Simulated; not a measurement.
# O6Ti2Hg2, PBE: a self-consistent calculation at fixed positions

Program: an electronic-structure code (development build), plane waves with its own PAW datasets. The cell is strained, with displaced atoms. It was generated, and needn't be a real material.

## Input

Lengths are in Å, energies in eV and positions fractional. Keys for the starting density, mixing and convergence are left out.

```yaml
crystal:
  lattice:
    - [2.868773, 4.686913, -0.09022]
    - [-2.757283, 4.622544, -0.126479]
    - [-2.763874, 1.413898, 4.443326]
  atoms:
    - { symbol: O, position: [0.67229, 0.120524, 0.744764] }
    - { symbol: O, position: [0.229828, 0.909551, 0.730861] }
    - { symbol: O, position: [0.851386, 0.514139, 0.753222] }
    - { symbol: O, position: [0.704232, 0.117269, 0.269904] }
    - { symbol: O, position: [0.355018, 0.908078, 0.257548] }
    - { symbol: O, position: [0.145444, 0.494359, 0.239433] }
    - { symbol: Ti, position: [0.011958, 0.98239, 0.979997] }
    - { symbol: Ti, position: [0.5492, 0.992018, 0.525074] }
    - { symbol: Hg, position: [0.237436, 0.536157, 0.7604] }
    - { symbol: Hg, position: [0.714915, 0.478853, 0.274952] }
kpoints:
  mp_grid: { grid: [4, 5, 4], shift: [0.0, 0.5, 0.5] }
magnetization:
  spin_polarized: false
scf:
  occupations: { method: fermi_dirac }
  lower_state_search: "off"
hamiltonian:
  pseudopotentials: { kind: paw }
  xc: pbe
basis:
  ecutwfc: 420
```

## Result

- Free energy: -36031.9944 eV per cell, -3603.1994 eV per atom (its zero depends on the PAW datasets)
- Energy extrapolated to zero smearing: -36031.9943 eV per cell
- Valence electrons: 100
- k-points at the start of the run: 40
- Spin: not polarised

Electrons near each atom are the smooth valence density's integral over a sphere (radii in Å: O 0.95, Ti 1.40, Hg 1.40). The spheres may overlap, only waves up to 11 Å⁻¹ are summed, and the values aren't ionic charges.

| Atom | Electrons |
|---|---|
| O 1 | 5.80 |
| O 2 | 5.76 |
| O 3 | 5.66 |
| O 4 | 5.82 |
| O 5 | 5.63 |
| O 6 | 5.60 |
| Ti 7 | 11.69 |
| Ti 8 | 12.26 |
| Hg 9 | 18.75 |
| Hg 10 | 18.68 |

Long-wave Fourier components of the smooth valence density, as its integral over the cell times exp(-iG·r), in electrons:

| h k l | d, Å | Re | Im |
|---|---|---|---|
| 1 0 0 | 4.558 | -1.99 | 2.10 |
| 0 0 1 | 4.494 | -2.69 | 2.66 |
| 1 1 0 | 4.461 | 7.78 | 4.08 |
| 0 1 1 | 4.441 | -6.68 | 3.82 |
| 1 0 -1 | 3.968 | -4.33 | -13.6 |
| 0 1 0 | 3.957 | -6.50 | 1.70 |
| 1 1 1 | 3.746 | -7.56 | 1.05 |
| 1 -1 -1 | 2.812 | 26.0 | 1.89 |
| 1 1 -1 | 2.792 | 29.3 | 1.25 |
| 1 0 1 | 2.754 | 30.5 | 0.37 |
| 2 1 0 | 2.743 | 21.0 | 1.05 |
| 0 1 2 | 2.706 | 30.5 | -3.99 |
| 1 2 1 | 2.688 | 23.6 | 0.17 |
| 1 -1 0 | 2.399 | -17.9 | -1.09 |

This state isn't known to be the ground state.
